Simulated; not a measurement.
# S4Li2F2, r2SCAN: a self-consistent calculation at fixed positions

Program: an electronic-structure code (development build), plane waves with its own PAW datasets. The cell is a known structure type with other elements put in, then strained and with its atoms displaced. It was generated, and needn't be a real material.

## Input

Lengths are in Å, energies in eV and positions fractional. Keys for the starting density, mixing and convergence are left out.

```yaml
crystal:
  lattice:
    - [1.702858, 2.738722, 0.012593]
    - [-1.628341, 2.695699, 0.034787]
    - [-0.085949, 0.105938, 12.255425]
  atoms:
    - { symbol: S, position: [0.344815, 0.316479, 0.133396] }
    - { symbol: S, position: [0.685409, 0.679417, 0.642954] }
    - { symbol: S, position: [0.407919, 0.326168, 0.386615] }
    - { symbol: S, position: [0.680623, 0.730918, 0.86621] }
    - { symbol: Li, position: [0.985358, 0.959203, 0.999721] }
    - { symbol: Li, position: [0.010921, 0.975415, 0.516213] }
    - { symbol: F, position: [0.971251, 0.129466, 0.260083] }
    - { symbol: F, position: [0.965319, 0.046482, 0.747678] }
kpoints:
  mp_grid: { grid: [6, 6, 2], shift: [0.5, 0.5, 0.0] }
magnetization:
  spin_polarized: false
scf:
  occupations: { method: gaussian, width: 0.0109 }
  lower_state_search: "off"
hamiltonian:
  pseudopotentials: { kind: paw }
  xc: r2scan
basis:
  ecutwfc: 500
```

## Result

- Free energy: -5644.7401 eV per cell, -705.5925 eV per atom (its zero depends on the PAW datasets)
- Energy extrapolated to zero smearing: -5644.7397 eV per cell
- Valence electrons: 44
- k-points at the start of the run: 36
- Spin: not polarised

Electrons near each atom are the smooth valence density's integral over a sphere (radii in Å: S 1.32, Li 1.40, F 0.96). The spheres may overlap, only waves up to 11 Å⁻¹ are summed, and the values aren't ionic charges.

| Atom | Electrons |
|---|---|
| S 1 | 4.94 |
| S 2 | 5.02 |
| S 3 | 4.94 |
| S 4 | 5.00 |
| Li 5 | 3.14 |
| Li 6 | 3.21 |
| F 7 | 6.58 |
| F 8 | 6.65 |

Long-wave Fourier components of the smooth valence density, as its integral over the cell times exp(-iG·r), in electrons:

| h k l | d, Å | Re | Im |
|---|---|---|---|
| 0 0 1 | 12.253 | -0.77 | 1.03 |
| 0 0 2 | 6.127 | -9.47 | 0.22 |
| 0 0 3 | 4.084 | 0.78 | -0.94 |
| 0 0 4 | 3.063 | 4.38 | 0.05 |
| 1 0 0 | 2.874 | 8.82 | 3.15 |
| 0 1 0 | 2.806 | 8.93 | -4.22 |
| 1 0 -1 | 2.799 | 5.40 | -0.88 |
| 1 0 1 | 2.796 | -5.15 | 0.80 |
| 0 1 1 | 2.748 | -7.62 | 2.76 |
| 0 1 -1 | 2.723 | 8.01 | -1.20 |
| 1 1 0 | 2.716 | 8.13 | -1.36 |
| 1 1 1 | 2.662 | 0.57 | 0.28 |
| 1 1 -1 | 2.642 | -3.18 | 0.69 |
| 1 0 -2 | 2.604 | -5.49 | -1.97 |

This state isn't known to be the ground state.
